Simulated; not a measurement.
# Sr2F2Ru2Se4, a composed functional: a self-consistent calculation at fixed positions

Program: an electronic-structure code (development build), plane waves with its own PAW datasets. The cell is a slab in vacuum. It was generated, and needn't be a real material.

## Input

Lengths are in Å, energies in eV and positions fractional. Keys for the starting density, mixing and convergence are left out.

```yaml
crystal:
  lattice:
    - [3.943272, 0.0, 0.0]
    - [-0.007244, -13.36369, 0.0]
    - [0.0, 0.0, 19.36444306]
  atoms:
    - { symbol: Sr, position: [0.23947, 0.128187, 0.44462237] }
    - { symbol: Sr, position: [0.782141, 0.876596, 0.56105115] }
    - { symbol: F, position: [0.774083, 0.018728, 0.44967445] }
    - { symbol: F, position: [0.216619, 0.009371, 0.55429276] }
    - { symbol: Ru, position: [0.198614, 0.642162, 0.43894885] }
    - { symbol: Ru, position: [0.78879, 0.350843, 0.54647913] }
    - { symbol: Se, position: [0.273174, 0.376888, 0.47668295] }
    - { symbol: Se, position: [0.758762, 0.621659, 0.55939194] }
    - { symbol: Se, position: [0.259967, 0.814858, 0.46341687] }
    - { symbol: Se, position: [0.72198, 0.175329, 0.5585593] }
kpoints:
  mp_grid: { grid: [5, 2, 1], shift: [0.5, 0.5, 0.0] }
magnetization:
  spin_polarized: false
scf:
  occupations: { method: fermi_dirac }
  lower_state_search: "off"
hamiltonian:
  pseudopotentials: { kind: paw }
  xc: { exchange: { rpw86: 0.6, b88: 0.4 }, correlation: pbe }
efield:
  axis: 3
  dipole_correction: true
basis:
  ecutwfc: 420
```

## Result

- Free energy: -42568.3405 eV per cell, -4256.8341 eV per atom (its zero depends on the PAW datasets)
- Energy extrapolated to zero smearing: -42568.1258 eV per cell
- Valence electrons: 130
- k-points at the start of the run: 5
- Spin: not polarised

Electrons near each atom are the smooth valence density's integral over a sphere (radii in Å: Sr 1.40, F 0.96, Ru 1.40, Se 1.40). The spheres may overlap, only waves up to 11 Å⁻¹ are summed, and the values aren't ionic charges.

| Atom | Electrons |
|---|---|
| Sr 1 | 8.04 |
| Sr 2 | 8.03 |
| F 3 | 6.68 |
| F 4 | 6.66 |
| Ru 5 | 14.64 |
| Ru 6 | 14.98 |
| Se 7 | 15.05 |
| Se 8 | 14.65 |
| Se 9 | 15.08 |
| Se 10 | 15.00 |

Long-wave Fourier components of the smooth valence density, as its integral over the cell times exp(-iG·r), in electrons:

| h k l | d, Å | Re | Im |
|---|---|---|---|
| 0 0 1 | 19.364 | -122 | 4.73 |
| 0 1 0 | 13.364 | -1.13 | -1.48 |
| 0 1 1 | 10.999 | 7.56 | 1.95 |
| 0 1 -1 | 10.999 | -4.92 | 1.83 |
| 0 0 2 | 9.682 | 99.2 | -8.12 |
| 0 1 2 | 7.841 | -13.3 | -2.89 |
| 0 1 -2 | 7.841 | 9.58 | -3.02 |
| 0 2 0 | 6.682 | -11.9 | -3.87 |
| 0 0 3 | 6.455 | -67.3 | 9.26 |
| 0 2 1 | 6.316 | 10.9 | 1.62 |
| 0 2 -1 | 6.316 | 11.7 | 2.44 |
| 0 1 3 | 5.812 | 17.7 | 3.83 |
| 0 1 -3 | 5.812 | -12.2 | 4.74 |
| 0 2 2 | 5.499 | -9.14 | 3.59 |

This state isn't known to be the ground state.
